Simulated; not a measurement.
# Rh2Ge2Sm, PBEsol: a self-consistent calculation at fixed positions

Program: an electronic-structure code (development build), plane waves with its own PAW datasets. The cell is strained, with displaced atoms. It was generated, and needn't be a real material.

## Input

Lengths are in Å, energies in eV and positions fractional. Keys for the starting density, mixing and convergence are left out.

```yaml
crystal:
  lattice:
    - [0.027585, 3.876495, 0.131143]
    - [4.058315, 0.027585, -0.005354]
    - [2.049678, 1.787237, -5.258592]
  atoms:
    - { symbol: Rh, position: [0.789484, 0.295478, 0.483056] }
    - { symbol: Rh, position: [0.29573, 0.788346, 0.484013] }
    - { symbol: Ge, position: [0.381133, 0.356016, 0.254764] }
    - { symbol: Ge, position: [0.61087, 0.629949, 0.756938] }
    - { symbol: Sm, position: [0.012982, 0.040065, 0.992267] }
kpoints:
  mp_grid: { grid: [5, 5, 4], shift: [0.0, 0.5, 0.5] }
magnetization:
  spin_polarized: false
scf:
  occupations: { method: fermi_dirac }
  lower_state_search: "off"
hamiltonian:
  pseudopotentials: { kind: paw }
  xc: pbesol
basis:
  ecutwfc: 420
```

## Result

- Free energy: -29328.4344 eV per cell, -5865.6869 eV per atom (its zero depends on the PAW datasets)
- Energy extrapolated to zero smearing: -29328.0306 eV per cell
- Valence electrons: 78
- k-points at the start of the run: 50
- Spin: not polarised

Electrons near each atom are the smooth valence density's integral over a sphere (radii in Å: Rh 1.40, Ge 1.40, Sm 1.40). The spheres may overlap, only waves up to 11 Å⁻¹ are summed, and the values aren't ionic charges.

| Atom | Electrons |
|---|---|
| Rh 1 | 16.64 |
| Rh 2 | 16.74 |
| Ge 3 | 13.84 |
| Ge 4 | 13.54 |
| Sm 5 | 13.74 |

Long-wave Fourier components of the smooth valence density, as its integral over the cell times exp(-iG·r), in electrons:

| h k l | d, Å | Re | Im |
|---|---|---|---|
| 0 0 1 | 5.313 | -16.1 | -2.40 |
| 0 1 1 | 3.795 | -5.79 | -2.37 |
| 0 1 0 | 3.787 | -4.49 | -3.13 |
| 1 0 0 | 3.715 | -6.29 | -1.12 |
| 1 0 1 | 3.563 | -3.45 | -0.26 |
| 1 1 1 | 2.821 | 7.94 | 6.81 |
| 1 -1 0 | 2.781 | 6.14 | 1.08 |
| 1 0 -1 | 2.701 | 19.9 | -0.38 |
| 0 1 2 | 2.673 | 18.8 | -1.51 |
| 0 1 -1 | 2.664 | 21.2 | -1.35 |
| 0 0 2 | 2.656 | 8.18 | 6.01 |
| 1 1 0 | 2.539 | 22.3 | -11.6 |
| 1 0 2 | 2.533 | 19.5 | -0.48 |
| 1 -1 -1 | 2.515 | 27.4 | -1.04 |

This state isn't known to be the ground state.
